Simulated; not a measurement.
# F6WPt, PBE: a self-consistent calculation at fixed positions

Program: an electronic-structure code (development build), plane waves with its own PAW datasets. The cell is a known structure type with other elements put in, at an estimated volume. It was generated, and needn't be a real material.

## Input

Lengths are in Å, energies in eV and positions fractional. Keys for the starting density, mixing and convergence are left out.

```yaml
crystal:
  lattice:
    - [5.030834, 0.0, 0.0]
    - [-2.515417, 4.356832, 0.0]
    - [-2.515417, 1.452277, 4.791314]
  atoms:
    - { symbol: F, position: [0.248, 0.085, 0.787] }
    - { symbol: F, position: [0.915, 0.376, 0.787] }
    - { symbol: F, position: [0.624, 0.752, 0.787] }
    - { symbol: F, position: [0.752, 0.915, 0.213] }
    - { symbol: F, position: [0.085, 0.624, 0.213] }
    - { symbol: F, position: [0.376, 0.248, 0.213] }
    - { symbol: W, position: [0.5, 0.5, 0.5] }
    - { symbol: Pt, position: [0.0, 0.0, 0.0] }
kpoints:
  mp_grid: { grid: [4, 4, 4], shift: [0.0, 0.0, 0.0] }
magnetization:
  spin_polarized: false
scf:
  occupations: { method: cold, width: 0.2869 }
  lower_state_search: "off"
hamiltonian:
  pseudopotentials: { kind: paw }
  xc: pbe
basis:
  ecutwfc: 420
```

## Result

- Free energy: -27749.4815 eV per cell, -3468.6852 eV per atom (its zero depends on the PAW datasets)
- Energy extrapolated to zero smearing: -27749.4577 eV per cell
- Valence electrons: 74
- k-points at the start of the run: 14
- Spin: not polarised

Electrons near each atom are the smooth valence density's integral over a sphere (radii in Å: F 0.96, W 1.40, Pt 1.40). The spheres may overlap, only waves up to 11 Å⁻¹ are summed, and the values aren't ionic charges.

| Atom | Electrons |
|---|---|
| F 1 | 6.78 |
| F 2 | 6.78 |
| F 3 | 6.78 |
| F 4 | 6.78 |
| F 5 | 6.78 |
| F 6 | 6.78 |
| W 7 | 12.12 |
| Pt 8 | 18.37 |

Long-wave Fourier components of the smooth valence density, as its integral over the cell times exp(-iG·r), in electrons:

| h k l | d, Å | Re | Im |
|---|---|---|---|
| 0 0 1 | 4.791 | 12.6 | 0.00 |
| 1 0 0 | 4.170 | 5.78 | 0.00 |
| 1 -1 -1 | 4.170 | 5.78 | 0.00 |
| 0 1 0 | 4.170 | 5.78 | 0.00 |
| 1 0 -1 | 3.726 | 24.2 | 0.00 |
| 0 1 1 | 3.726 | 24.2 | 0.00 |
| 1 -1 0 | 3.726 | 24.2 | 0.00 |
| 0 1 -1 | 2.772 | 14.9 | 0.00 |
| 1 0 1 | 2.772 | 14.9 | 0.00 |
| 1 -1 -2 | 2.772 | 14.9 | 0.00 |
| 1 1 0 | 2.515 | 0.57 | 0.00 |
| 1 -2 -1 | 2.515 | 0.57 | 0.00 |
| 2 -1 -1 | 2.515 | 0.57 | 0.00 |
| 1 -1 1 | 2.400 | 2.37 | 0.00 |

This state isn't known to be the ground state.
